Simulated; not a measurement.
# Cl2Yb2O2, LDA with spin-orbit coupling: a self-consistent calculation at fixed positions

Program: an electronic-structure code (development build), plane waves with its own PAW datasets. The cell is a known structure type with other elements put in, then strained and with its atoms displaced. It was generated, and needn't be a real material.

## Input

Lengths are in Å, energies in eV and positions fractional. Keys for the starting density, mixing and convergence are left out.

```yaml
crystal:
  lattice:
    - [3.731813, -0.052008, 0.068472]
    - [-0.052008, 3.556376, -0.073134]
    - [0.161464, -0.172458, 8.450176]
  atoms:
    - { symbol: Cl, position: [0.011677, 0.462366, 0.671637] }
    - { symbol: Cl, position: [0.510822, 0.999674, 0.287279] }
    - { symbol: Yb, position: [0.03947, 0.500329, 0.126093], spin: 1, spin_axis: [-0.07768, -0.69515, -0.71466] }
    - { symbol: Yb, position: [0.514255, 0.999088, 0.86828], spin: 1, spin_axis: [-0.15894, 0.24309, -0.95689] }
    - { symbol: O, position: [0.026229, 0.995194, 0.007864] }
    - { symbol: O, position: [0.507499, 0.509035, 0.001091] }
kpoints:
  mp_grid: { grid: [5, 5, 2], shift: [0.5, 0.5, 0.5] }
magnetization:
  noncollinear: true
  spin_orbit: true
scf:
  occupations: { method: fermi_dirac }
hamiltonian:
  pseudopotentials: { kind: paw_fr }
  xc: lda
basis:
  ecutwfc: 420
```

## Result

- Free energy: -30361.4003 eV per cell, -5060.2334 eV per atom (its zero depends on the PAW datasets)
- Energy extrapolated to zero smearing: -30361.2116 eV per cell
- Valence electrons: 74
- k-points at the start of the run: 50
- Spin: spinor wavefunctions
- Total spin moment of the cell: about (-0.1, -0.1, -1.3) μB

Electrons near each atom are the smooth valence density's integral over a sphere (radii in Å: Cl 1.28, Yb 1.40, O 0.95). The spheres may overlap, only waves up to 11 Å⁻¹ are summed, and the values aren't ionic charges. The spin moments are the program's own, under a smooth weight round each atom that overlaps its neighbours', so an atom can show some of a neighbour's spin and they needn't add up to the total.

| Atom | Electrons | Spin moment (x, y, z), μB |
|---|---|---|
| Cl 1 | 6.15 | 0.00, 0.00, -0.01 |
| Cl 2 | 6.21 | 0.00, 0.00, -0.02 |
| Yb 3 | 22.53 | -0.04, -0.03, -0.58 |
| Yb 4 | 22.29 | -0.06, -0.04, -0.50 |
| O 5 | 5.83 | -0.01, -0.01, -0.12 |
| O 6 | 5.83 | -0.01, -0.01, -0.12 |

Long-wave Fourier components of the smooth valence density, as its integral over the cell times exp(-iG·r), in electrons:

| h k l | d, Å | Re | Im |
|---|---|---|---|
| 0 0 1 | 8.441 | 38.1 | -0.38 |
| 0 0 2 | 4.220 | 1.61 | -2.58 |
| 1 0 0 | 3.729 | -0.56 | -3.46 |
| 0 1 0 | 3.553 | 0.14 | -0.44 |
| 1 0 1 | 3.458 | -4.67 | -19.9 |
| 1 0 -1 | 3.366 | 2.78 | 14.9 |
| 0 1 -1 | 3.323 | -0.35 | -16.4 |
| 0 1 1 | 3.229 | 1.22 | 18.2 |
| 1 0 2 | 2.846 | -3.54 | -36.2 |
| 0 0 3 | 2.813 | -10.1 | 0.10 |
| 0 1 -2 | 2.774 | -1.55 | -33.8 |
| 1 0 -2 | 2.745 | 7.54 | 33.9 |
| 0 1 2 | 2.666 | -2.69 | 34.2 |
| 1 -1 0 | 2.608 | -26.5 | 5.30 |

This state isn't known to be the ground state.
